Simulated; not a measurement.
# Mn2As2, r2SCAN: a self-consistent calculation at fixed positions

Program: an electronic-structure code (development build), plane waves with its own PAW datasets. The cell is a known structure type with other elements put in, at an estimated volume. It was generated, and needn't be a real material.

## Input

Lengths are in Å, energies in eV and positions fractional. Keys for the starting density, mixing and convergence are left out.

```yaml
crystal:
  lattice:
    - [5.23607117, 2.61803559, 2.61803559]
    - [2.61803559, 5.23607117, 2.61803559]
    - [2.61803559, 2.61803559, 5.23607117]
  atoms:
    - { symbol: Mn, position: [0.0, 0.0, 0.0], spin: 4.0 }
    - { symbol: Mn, position: [0.5, 0.5, 0.5], spin: 4.0 }
    - { symbol: As, position: [0.25, 0.25, 0.25] }
    - { symbol: As, position: [0.75, 0.75, 0.75] }
kpoints:
  mp_grid: { grid: [6, 6, 6], shift: [0.0, 0.0, 0.0] }
magnetization:
  spin_polarized: true
scf:
  occupations: { method: fermi_dirac, width: 0.0238 }
hamiltonian:
  pseudopotentials: { kind: paw }
  xc: r2scan
basis:
  ecutwfc: 500
```

## Result

- Free energy: -17538.7517 eV per cell, -4384.6879 eV per atom (its zero depends on the PAW datasets)
- Energy extrapolated to zero smearing: -17538.7506 eV per cell
- Valence electrons: 60
- k-points at the start of the run: 32
- Spin: collinear
- Total spin moment of the cell: about 7.9 μB

Electrons near each atom are the smooth valence density's integral over a sphere (radii in Å: Mn 1.40, As 1.40). The spheres may overlap, only waves up to 11 Å⁻¹ are summed, and the values aren't ionic charges. The spin moments are the program's own, from other spheres that don't overlap.

| Atom | Electrons | Spin moment, μB |
|---|---|---|
| Mn 1 | 14.15 | 3.98 |
| Mn 2 | 14.15 | 3.98 |
| As 3 | 14.27 | -0.18 |
| As 4 | 14.27 | -0.18 |

Long-wave Fourier components of the smooth valence density, as its integral over the cell times exp(-iG·r), in electrons:

| h k l | d, Å | Re | Im |
|---|---|---|---|
| 2 2 2 | 3.023 | 0.45 | 0.00 |
| 1 0 1 | 3.023 | 0.45 | 0.00 |
| 0 1 1 | 3.023 | 0.45 | 0.00 |
| 1 1 0 | 3.023 | 0.45 | 0.00 |
| 2 1 1 | 2.618 | 37.1 | 0.00 |
| 1 1 2 | 2.618 | 37.1 | 0.00 |
| 1 2 1 | 2.618 | 37.1 | 0.00 |
| 3 2 3 | 1.851 | 27.0 | 0.00 |
| 3 3 2 | 1.851 | 27.0 | 0.00 |
| 2 3 3 | 1.851 | 27.0 | 0.00 |
| 0 1 -1 | 1.851 | 27.0 | 0.00 |
| 1 0 -1 | 1.851 | 27.0 | 0.00 |
| 1 -1 0 | 1.851 | 27.0 | 0.00 |
| 4 3 3 | 1.579 | 0.59 | 0.00 |

This state isn't known to be the ground state.
